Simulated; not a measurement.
# K2As2Sn2, r2SCAN: a self-consistent calculation at fixed positions

Program: an electronic-structure code (development build), plane waves with its own PAW datasets. The cell is a known structure type with other elements put in, at an estimated volume, with no exact symmetry. It was generated, and needn't be a real material.

## Input

Lengths are in Å, energies in eV and positions fractional. Keys for the starting density, mixing and convergence are left out.

```yaml
crystal:
  lattice:
    - [4.1850109, -0.08124785, -0.05601304]
    - [-2.16286898, 3.71499375, 0.05562419]
    - [-0.17534814, 0.09983256, 13.69387117]
  atoms:
    - { symbol: K, position: [0.386208, 0.593792, 0.99292] }
    - { symbol: K, position: [0.643418, 0.326215, 0.494782] }
    - { symbol: As, position: [0.319081, 0.653634, 0.689324] }
    - { symbol: As, position: [0.672882, 0.284519, 0.17093] }
    - { symbol: Sn, position: [0.997314, 0.991128, 0.294912] }
    - { symbol: Sn, position: [0.9623, 0.934013, 0.791284] }
kpoints:
  mp_grid: { grid: [5, 5, 2], shift: [0.5, 0.0, 0.5] }
magnetization:
  spin_polarized: false
scf:
  occupations: { method: cold, width: 0.0177 }
  lower_state_search: "off"
hamiltonian:
  pseudopotentials: { kind: paw }
  xc: r2scan
basis:
  ecutwfc: 500
```

## Result

- Free energy: -24893.4594 eV per cell, -4148.9099 eV per atom (its zero depends on the PAW datasets)
- Energy extrapolated to zero smearing: -24893.4594 eV per cell
- Valence electrons: 76
- k-points at the start of the run: 25
- Spin: not polarised

Electrons near each atom are the smooth valence density's integral over a sphere (radii in Å: K 1.40, As 1.40, Sn 1.40). The spheres may overlap, only waves up to 11 Å⁻¹ are summed, and the values aren't ionic charges.

| Atom | Electrons |
|---|---|
| K 1 | 7.83 |
| K 2 | 7.82 |
| As 3 | 13.97 |
| As 4 | 13.86 |
| Sn 5 | 12.07 |
| Sn 6 | 12.16 |

Long-wave Fourier components of the smooth valence density, as the integral over the cell of the density times exp(-iG·r), in electrons:

| h k l | d, Å | Re | Im |
|---|---|---|---|
| 0 0 1 | 13.689 | 1.25 | 0.90 |
| 0 0 2 | 6.845 | -23.4 | -7.22 |
| 0 0 3 | 4.563 | -0.62 | -4.39 |
| 1 -1 0 | 3.695 | 3.62 | 0.71 |
| 0 1 0 | 3.672 | 1.71 | 0.71 |
| 1 -1 -1 | 3.595 | 16.3 | 1.14 |
| 1 0 0 | 3.575 | 0.57 | 2.77 |
| 0 1 1 | 3.559 | -22.8 | -4.06 |
| 1 -1 1 | 3.541 | -12.8 | 5.77 |
| 0 1 -1 | 3.534 | 20.2 | 5.10 |
| 1 0 -1 | 3.472 | -18.0 | 0.76 |
| 1 0 1 | 3.447 | 14.5 | 0.68 |
| 0 0 4 | 3.422 | 15.2 | 6.69 |
| 1 -1 -2 | 3.293 | -8.71 | -20.7 |

This state isn't known to be the ground state.
